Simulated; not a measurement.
# Ti2Cr4, PBE with spin-orbit coupling: a self-consistent calculation at fixed positions

Program: an electronic-structure code (development build), plane waves with its own PAW datasets. The cell is a known structure type with other elements put in, at an estimated volume. It was generated, and needn't be a real material.

## Input

Lengths are in Å, energies in eV and positions fractional. Keys for the starting density, mixing and convergence are left out.

```yaml
crystal:
  lattice:
    - [0.0, 3.44684727, 3.44684727]
    - [3.44684727, 0.0, 3.44684727]
    - [3.44684727, 3.44684727, 0.0]
  atoms:
    - { symbol: Ti, position: [0.0, 0.0, 0.0], spin: 1, spin_axis: [0.70711, 0.70711, 0.0] }
    - { symbol: Ti, position: [0.25, 0.25, 0.25], spin: 1, spin_axis: [0.70711, 0.70711, 0.0] }
    - { symbol: Cr, position: [0.625, 0.625, 0.625], spin: 3, spin_axis: [0.70711, 0.70711, 0.0] }
    - { symbol: Cr, position: [0.125, 0.625, 0.625], spin: 3, spin_axis: [0.70711, 0.70711, 0.0] }
    - { symbol: Cr, position: [0.625, 0.625, 0.125], spin: 3, spin_axis: [0.70711, 0.70711, 0.0] }
    - { symbol: Cr, position: [0.625, 0.125, 0.625], spin: 3, spin_axis: [0.70711, 0.70711, 0.0] }
kpoints:
  mp_grid: { grid: [5, 5, 5], shift: [0.0, 0.0, 0.0] }
magnetization:
  noncollinear: true
  spin_orbit: true
scf:
  occupations: { method: fermi_dirac }
hamiltonian:
  pseudopotentials: { kind: paw_fr }
  xc: pbe
basis:
  ecutwfc: 420
```

## Result

- Free energy: -18511.6329 eV per cell, -3085.2722 eV per atom (its zero depends on the PAW datasets)
- Energy extrapolated to zero smearing: -18511.5671 eV per cell
- Valence electrons: 80
- k-points at the start of the run: 27
- Spin: spinor wavefunctions, with every site's spin moment under 0.01 μB

Electrons near each atom are the smooth valence density's integral over a sphere (radii in Å: Ti 1.40, Cr 1.40). The spheres may overlap, only waves up to 11 Å⁻¹ are summed, and the values aren't ionic charges.

| Atom | Electrons |
|---|---|
| Ti 1 | 10.95 |
| Ti 2 | 10.95 |
| Cr 3 | 13.92 |
| Cr 4 | 13.92 |
| Cr 5 | 13.92 |
| Cr 6 | 13.92 |

Long-wave Fourier components of the smooth valence density, as its integral over the cell times exp(-iG·r), in electrons:

| h k l | d, Å | Re | Im |
|---|---|---|---|
| 0 0 1 | 3.980 | -6.73 | 6.73 |
| 0 1 0 | 3.980 | -6.73 | 6.73 |
| 1 0 0 | 3.980 | -6.73 | 6.73 |
| 1 1 1 | 3.980 | -6.73 | -6.73 |
| 0 1 -1 | 2.437 | 12.0 | 0.00 |
| 1 0 -1 | 2.437 | 12.0 | 0.00 |
| 1 1 2 | 2.437 | 12.0 | 0.00 |
| 1 2 1 | 2.437 | 12.0 | 0.00 |
| 1 -1 0 | 2.437 | 12.0 | 0.00 |
| 2 1 1 | 2.437 | 12.0 | 0.00 |
| 1 1 -1 | 2.079 | 14.6 | -14.6 |
| 1 2 0 | 2.079 | 14.6 | 14.6 |
| 1 2 2 | 2.079 | 14.6 | -14.6 |
| 2 1 0 | 2.079 | 14.6 | 14.6 |

This state isn't known to be the ground state.
